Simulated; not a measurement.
# TmAu2Si2, PBE: a self-consistent calculation at fixed positions

Program: an electronic-structure code (development build), plane waves with its own PAW datasets. The cell is a known structure type with other elements put in, then strained and with its atoms displaced. It was generated, and needn't be a real material.

## Input

Lengths are in Å, energies in eV and positions fractional. Keys for the starting density, mixing and convergence are left out.

```yaml
crystal:
  lattice:
    - [0.000796, 4.329417, -0.003847]
    - [4.319303, 0.000796, -0.000843]
    - [2.161065, 2.169745, -5.221881]
  atoms:
    - { symbol: Tm, position: [0.000344, 0.940036, 0.042469] }
    - { symbol: Au, position: [0.712447, 0.21506, 0.574024] }
    - { symbol: Au, position: [0.257687, 0.672025, 0.555019] }
    - { symbol: Si, position: [0.428798, 0.427892, 0.256051] }
    - { symbol: Si, position: [0.635305, 0.697907, 0.736267] }
kpoints:
  mp_grid: { grid: [5, 5, 4], shift: [0.0, 0.0, 0.0] }
magnetization:
  spin_polarized: false
scf:
  occupations: { method: tetrahedron }
  lower_state_search: "off"
hamiltonian:
  pseudopotentials: { kind: paw }
  xc: pbe
basis:
  ecutwfc: 420
```

## Result

- Free energy: -40481.9986 eV per cell, -8096.3997 eV per atom (its zero depends on the PAW datasets)
- Valence electrons: 69
- k-points at the start of the run: 51
- Spin: not polarised

Electrons near each atom are the smooth valence density's integral over a sphere (radii in Å: Tm 1.40, Au 1.40, Si 1.40). The spheres may overlap, only waves up to 11 Å⁻¹ are summed, and the values aren't ionic charges.

| Atom | Electrons |
|---|---|
| Tm 1 | 20.82 |
| Au 2 | 18.24 |
| Au 3 | 18.17 |
| Si 4 | 3.41 |
| Si 5 | 4.27 |

Long-wave Fourier components of the smooth valence density, as its integral over the cell times exp(-iG·r), in electrons:

| h k l | d, Å | Re | Im |
|---|---|---|---|
| 0 0 1 | 5.220 | -10.5 | 7.38 |
| 1 0 1 | 4.002 | 17.6 | -5.14 |
| 1 0 0 | 3.997 | 11.0 | 0.21 |
| 0 1 1 | 3.992 | 20.9 | 2.76 |
| 0 1 0 | 3.991 | 10.9 | 6.35 |
| 1 1 1 | 3.058 | -6.10 | -0.57 |
| 1 -1 0 | 3.057 | -5.18 | 0.52 |
| 1 0 2 | 2.715 | 13.7 | -7.45 |
| 0 1 2 | 2.710 | 10.9 | -0.34 |
| 1 0 -1 | 2.710 | 19.0 | 5.72 |
| 0 1 -1 | 2.709 | 14.0 | 9.46 |
| 1 1 2 | 2.640 | 33.3 | -9.33 |
| 1 -1 1 | 2.639 | 27.0 | -21.4 |
| 1 1 0 | 2.637 | 32.1 | 14.2 |

This state isn't known to be the ground state.
